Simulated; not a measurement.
# SiRb4SrLi2, PBE: a self-consistent calculation at fixed positions

Program: an electronic-structure code (development build), plane waves with its own PAW datasets. The cell is a known structure type with other elements put in, then strained and with its atoms displaced. It was generated, and needn't be a real material.

## Input

Lengths are in Å, energies in eV and positions fractional. Keys for the starting density, mixing and convergence are left out.

```yaml
crystal:
  lattice:
    - [-3.594262, 3.934641, 4.658781]
    - [3.723514, -3.825081, 4.675401]
    - [3.591136, 3.821955, -4.56631]
  atoms:
    - { symbol: Si, position: [0.502177, 0.510572, 0.009994] }
    - { symbol: Rb, position: [0.13801, 0.544589, 0.007687] }
    - { symbol: Rb, position: [0.452356, 0.46412, 0.603059] }
    - { symbol: Rb, position: [0.536541, 0.151426, 0.001552] }
    - { symbol: Rb, position: [0.846, 0.851607, 0.383757] }
    - { symbol: Sr, position: [0.005158, 0.99919, 0.007813] }
    - { symbol: Li, position: [0.757026, 0.256655, 0.511236] }
    - { symbol: Li, position: [0.263226, 0.764939, 0.507381] }
kpoints:
  mp_grid: { grid: [3, 3, 4], shift: [0.0, 0.5, 0.0] }
magnetization:
  spin_polarized: false
scf:
  occupations: { method: fermi_dirac }
  lower_state_search: "off"
hamiltonian:
  pseudopotentials: { kind: paw }
  xc: pbe
basis:
  ecutwfc: 420
```

## Result

- Free energy: -17648.0340 eV per cell, -2206.0042 eV per atom (its zero depends on the PAW datasets)
- Energy extrapolated to zero smearing: -17647.9127 eV per cell
- Valence electrons: 56
- k-points at the start of the run: 19
- Spin: not polarised

Electrons near each atom are the smooth valence density's integral over a sphere (radii in Å: Si 1.40, Rb 1.40, Sr 1.40, Li 1.40). The spheres may overlap, only waves up to 11 Å⁻¹ are summed, and the values aren't ionic charges.

| Atom | Electrons |
|---|---|
| Si 1 | 3.37 |
| Rb 2 | 7.60 |
| Rb 3 | 7.60 |
| Rb 4 | 7.60 |
| Rb 5 | 7.62 |
| Sr 6 | 8.01 |
| Li 7 | 2.44 |
| Li 8 | 2.46 |

Long-wave Fourier components of the smooth valence density, as its integral over the cell times exp(-iG·r), in electrons:

| h k l | d, Å | Re | Im |
|---|---|---|---|
| 1 0 0 | 6.034 | -0.59 | -0.25 |
| 0 1 -1 | 5.895 | -0.74 | 0.34 |
| 0 1 0 | 5.837 | -0.66 | 0.53 |
| 1 0 -1 | 5.676 | -0.10 | 0.42 |
| 1 -1 0 | 5.324 | 8.09 | -0.14 |
| 0 0 1 | 5.317 | 8.36 | -1.06 |
| 1 1 -1 | 4.665 | -4.91 | 0.24 |
| 1 -1 1 | 3.877 | -4.90 | -1.87 |
| 1 -1 -1 | 3.656 | -4.75 | -0.39 |
| 1 1 0 | 3.573 | 9.60 | 15.5 |
| 0 2 -1 | 3.517 | 9.06 | -15.9 |
| 2 0 -1 | 3.500 | 11.1 | -16.4 |
| 1 1 -2 | 3.443 | 9.26 | 15.6 |
| 1 0 1 | 3.251 | 6.73 | -8.69 |

This state isn't known to be the ground state.
